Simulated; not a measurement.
# NiLi15Cl16, r2SCAN: a self-consistent calculation at fixed positions

Program: an electronic-structure code (development build), plane waves with its own PAW datasets. The cell is a crystal's, with a point defect. It was generated, and needn't be a real material.

## Input

Lengths are in Å, energies in eV and positions fractional. Keys for the starting density, mixing and convergence are left out.

```yaml
crystal:
  lattice:
    - [-5.15654993, 5.15654993, 5.15654993]
    - [5.15654993, -5.15654993, 5.15654993]
    - [5.15654993, 5.15654993, -5.15654993]
  atoms:
    - { symbol: Ni, position: [0.0, 0.0, 0.0], spin: 2.0 }
    - { symbol: Li, position: [0.0, 0.25, 0.75] }
    - { symbol: Li, position: [0.0, 0.5, 0.5] }
    - { symbol: Li, position: [0.0, 0.75, 0.25] }
    - { symbol: Li, position: [0.25, 0.0, 0.75] }
    - { symbol: Li, position: [0.25, 0.25, 0.5] }
    - { symbol: Li, position: [0.25, 0.5, 0.25] }
    - { symbol: Li, position: [0.25, 0.75, 0.0] }
    - { symbol: Li, position: [0.5, 0.0, 0.5] }
    - { symbol: Li, position: [0.5, 0.25, 0.25] }
    - { symbol: Li, position: [0.5, 0.5, 0.0] }
    - { symbol: Li, position: [0.5, 0.75, 0.75] }
    - { symbol: Li, position: [0.75, 0.0, 0.25] }
    - { symbol: Li, position: [0.75, 0.25, 0.0] }
    - { symbol: Li, position: [0.75, 0.5, 0.75] }
    - { symbol: Li, position: [0.75, 0.75, 0.5] }
    - { symbol: Cl, position: [0.5, 0.5, 0.5] }
    - { symbol: Cl, position: [0.5, 0.75, 0.25] }
    - { symbol: Cl, position: [0.5, 0.0, 0.0] }
    - { symbol: Cl, position: [0.5, 0.25, 0.75] }
    - { symbol: Cl, position: [0.75, 0.5, 0.25] }
    - { symbol: Cl, position: [0.75, 0.75, 0.0] }
    - { symbol: Cl, position: [0.75, 0.0, 0.75] }
    - { symbol: Cl, position: [0.75, 0.25, 0.5] }
    - { symbol: Cl, position: [0.0, 0.5, 0.0] }
    - { symbol: Cl, position: [0.0, 0.75, 0.75] }
    - { symbol: Cl, position: [0.0, 0.0, 0.5] }
    - { symbol: Cl, position: [0.0, 0.25, 0.25] }
    - { symbol: Cl, position: [0.25, 0.5, 0.75] }
    - { symbol: Cl, position: [0.25, 0.75, 0.5] }
    - { symbol: Cl, position: [0.25, 0.0, 0.25] }
    - { symbol: Cl, position: [0.25, 0.25, 0.0] }
kpoints:
  mp_grid: { grid: [3, 3, 3], shift: [0.5, 0.5, 0.5] }
magnetization:
  spin_polarized: true
scf:
  occupations: { method: fermi_dirac }
hamiltonian:
  pseudopotentials: { kind: paw }
  xc: r2scan
basis:
  ecutwfc: 500
total_charge: 1
```

## Result

- Free energy: -26325.6170 eV per cell, -822.6755 eV per atom (its zero depends on the PAW datasets)
- Energy extrapolated to zero smearing: -26325.6169 eV per cell
- Valence electrons: 174
- k-points at the start of the run: 4
- Spin: collinear
- Total spin moment of the cell: about 2.0 μB

Electrons near each atom are the smooth valence density's integral over a sphere (radii in Å: Ni 1.38, Li 1.40, Cl 1.28). The spheres may overlap, only waves up to 11 Å⁻¹ are summed, and the values aren't ionic charges. The spin moments are the program's own, from other spheres that don't overlap.

| Atom | Electrons | Spin moment, μB |
|---|---|---|
| Ni 1 | 16.77 | 1.67 |
| Li 2 | 2.59 | 0.00 |
| Li 3 | 2.59 | 0.00 |
| Li 4 | 2.59 | 0.00 |
| Li 5 | 2.59 | 0.00 |
| Li 6 | 2.59 | 0.00 |
| Li 7 | 2.59 | 0.00 |
| Li 8 | 2.59 | 0.00 |
| Li 9 | 2.59 | 0.00 |
| Li 10 | 2.59 | 0.00 |
| Li 11 | 2.59 | 0.00 |
| Li 12 | 2.59 | 0.00 |
| Li 13 | 2.59 | 0.00 |
| Li 14 | 2.59 | 0.00 |
| Li 15 | 2.59 | 0.00 |
| Li 16 | 2.59 | 0.00 |
| Cl 17 | 6.27 | 0.00 |
| Cl 18 | 6.27 | 0.00 |
| Cl 19 | 6.27 | 0.00 |
| Cl 20 | 6.27 | 0.00 |
| Cl 21 | 6.27 | 0.00 |
| Cl 22 | 6.25 | 0.04 |
| Cl 23 | 6.25 | 0.04 |
| Cl 24 | 6.27 | 0.00 |
| Cl 25 | 6.27 | 0.00 |
| Cl 26 | 6.25 | 0.04 |
| Cl 27 | 6.27 | 0.00 |
| Cl 28 | 6.25 | 0.04 |
| Cl 29 | 6.27 | 0.00 |
| Cl 30 | 6.27 | 0.00 |
| Cl 31 | 6.25 | 0.04 |
| Cl 32 | 6.25 | 0.04 |

Long-wave Fourier components of the smooth valence density, as its integral over the cell times exp(-iG·r), in electrons:

| h k l | d, Å | Re | Im |
|---|---|---|---|
| 0 0 1 | 7.293 | 14.1 | 0.00 |
| 0 1 0 | 7.293 | 14.1 | 0.00 |
| 0 1 -1 | 7.293 | 14.1 | 0.00 |
| 1 0 0 | 7.293 | 14.1 | 0.00 |
| 1 0 -1 | 7.293 | 14.1 | 0.00 |
| 1 -1 0 | 7.293 | 14.1 | 0.00 |
| 1 1 -1 | 5.157 | 13.4 | 0.00 |
| 1 -1 1 | 5.157 | 13.4 | 0.00 |
| 1 -1 -1 | 5.157 | 13.4 | 0.00 |
| 0 1 1 | 4.210 | 13.1 | 0.00 |
| 0 1 -2 | 4.210 | 13.1 | 0.00 |
| 0 2 -1 | 4.210 | 13.1 | 0.00 |
| 1 0 1 | 4.210 | 13.1 | 0.00 |
| 1 0 -2 | 4.210 | 13.1 | 0.00 |

This state isn't known to be the ground state.
